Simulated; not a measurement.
# B2Ir3Cu, r2SCAN: a self-consistent calculation at fixed positions

Program: an electronic-structure code (development build), plane waves with its own PAW datasets. The cell is a known structure type with other elements put in, at an estimated volume. It was generated, and needn't be a real material.

## Input

Lengths are in Å, energies in eV and positions fractional. Keys for the starting density, mixing and convergence are left out.

```yaml
crystal:
  lattice:
    - [5.179323, 0.0, 0.0]
    - [2.589661, -4.490374, 0.0]
    - [0.062183, 0.0, -2.968674]
  atoms:
    - { symbol: B, position: [0.333, 0.334, 0.0] }
    - { symbol: B, position: [0.667, 0.666, 0.0] }
    - { symbol: Ir, position: [0.5, 0.5, 0.5] }
    - { symbol: Ir, position: [0.0, 0.5, 0.5] }
    - { symbol: Ir, position: [0.5, 0.0, 0.5] }
    - { symbol: Cu, position: [0.0, 0.0, 0.0] }
kpoints:
  mp_grid: { grid: [4, 4, 6], shift: [0.0, 0.0, 0.0] }
magnetization:
  spin_polarized: false
scf:
  occupations: { method: tetrahedron }
  lower_state_search: "off"
hamiltonian:
  pseudopotentials: { kind: paw }
  xc: r2scan
basis:
  ecutwfc: 500
```

## Result

- Free energy: -42789.0020 eV per cell, -7131.5003 eV per atom (its zero depends on the PAW datasets)
- Valence electrons: 76
- k-points at the start of the run: 34
- Spin: not polarised

Electrons near each atom are the smooth valence density's integral over a sphere (radii in Å: B 1.15, Ir 1.40, Cu 1.40). The spheres may overlap, only waves up to 11 Å⁻¹ are summed, and the values aren't ionic charges.

| Atom | Electrons |
|---|---|
| B 1 | 3.64 |
| B 2 | 3.64 |
| Ir 3 | 16.68 |
| Ir 4 | 16.68 |
| Ir 5 | 16.67 |
| Cu 6 | 18.22 |

Long-wave Fourier components of the smooth valence density, as its integral over the cell times exp(-iG·r), in electrons:

| h k l | d, Å | Re | Im |
|---|---|---|---|
| 0 1 0 | 4.490 | 1.42 | 0.00 |
| 1 0 0 | 4.486 | 1.44 | 0.00 |
| 1 1 0 | 4.486 | 1.44 | 0.00 |
| 0 0 1 | 2.969 | -12.4 | 0.00 |
| 1 2 0 | 2.592 | 7.04 | 0.00 |
| 1 -1 0 | 2.592 | 7.04 | 0.00 |
| 2 1 0 | 2.589 | 7.04 | 0.00 |
| 1 0 1 | 2.497 | 20.3 | 0.00 |
| 1 1 1 | 2.497 | 20.3 | 0.00 |
| 0 1 1 | 2.476 | 20.2 | 0.00 |
| 0 1 -1 | 2.476 | 20.2 | 0.00 |
| 1 0 -1 | 2.455 | 20.1 | 0.00 |
| 1 1 -1 | 2.455 | 20.1 | 0.00 |
| 0 2 0 | 2.245 | 32.5 | 0.00 |

This state isn't known to be the ground state.
